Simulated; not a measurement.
# Sn2, PBEsol: a self-consistent calculation at fixed positions

Program: an electronic-structure code (development build), plane waves with its own PAW datasets. The system is an isolated atom, molecule or cluster in a periodic box.

## Input

Lengths are in Å, energies in eV and positions fractional. Keys for the starting density, mixing and convergence are left out.

```yaml
crystal:
  lattice:
    - [11.911399, 0.0, 0.0]
    - [0.0, 11.496414, 0.0]
    - [0.0, 0.0, 11.015704]
  atoms:
    - { symbol: Sn, position: [0.622645, 0.807572, 0.965888] }
    - { symbol: Sn, position: [0.685023, 0.064189, 0.104254] }
kpoints:
  mp_grid: { grid: [1, 1, 1], shift: [0.0, 0.0, 0.0] }
magnetization:
  spin_polarized: false
scf:
  occupations: { method: methfessel_paxton, width: 0.0113 }
  lower_state_search: "off"
hamiltonian:
  pseudopotentials: { kind: paw }
  xc: pbesol
basis:
  ecutwfc: 420
```

## Result

- Free energy: -11894.0264 eV per cell, -5947.0132 eV per atom (its zero depends on the PAW datasets)
- Energy extrapolated to zero smearing: -11894.0248 eV per cell
- Valence electrons: 28
- k-points at the start of the run: 1
- Spin: not polarised

Electrons near each atom are the smooth valence density's integral over a sphere (radii in Å: Sn 1.40). The spheres may overlap, only waves up to 11 Å⁻¹ are summed, and the values aren't ionic charges.

| Atom | Electrons |
|---|---|
| Sn 1 | 11.96 |
| Sn 2 | 11.96 |

Long-wave Fourier components of the smooth valence density, as its integral over the cell times exp(-iG·r), in electrons:

| h k l | d, Å | Re | Im |
|---|---|---|---|
| 1 0 0 | 11.911 | -14.9 | 21.6 |
| 0 1 0 | 11.496 | 17.0 | 7.24 |
| 0 0 1 | 11.016 | 23.5 | -5.27 |
| 1 1 0 | 8.272 | -11.6 | 7.35 |
| 1 -1 0 | 8.272 | -4.19 | 20.5 |
| 1 0 1 | 8.087 | -7.70 | 19.1 |
| 1 0 -1 | 8.087 | -18.2 | 16.8 |
| 0 1 1 | 7.954 | 8.12 | 1.50 |
| 0 1 -1 | 7.954 | 19.2 | 13.8 |
| 1 1 1 | 6.615 | -2.36 | 2.35 |
| 1 1 -1 | 6.615 | -19.4 | 6.93 |
| 1 -1 1 | 6.615 | 0.46 | 24.1 |
| 1 -1 -1 | 6.615 | -5.01 | 11.2 |
| 2 0 0 | 5.956 | -7.77 | -20.5 |

This state isn't known to be the ground state.
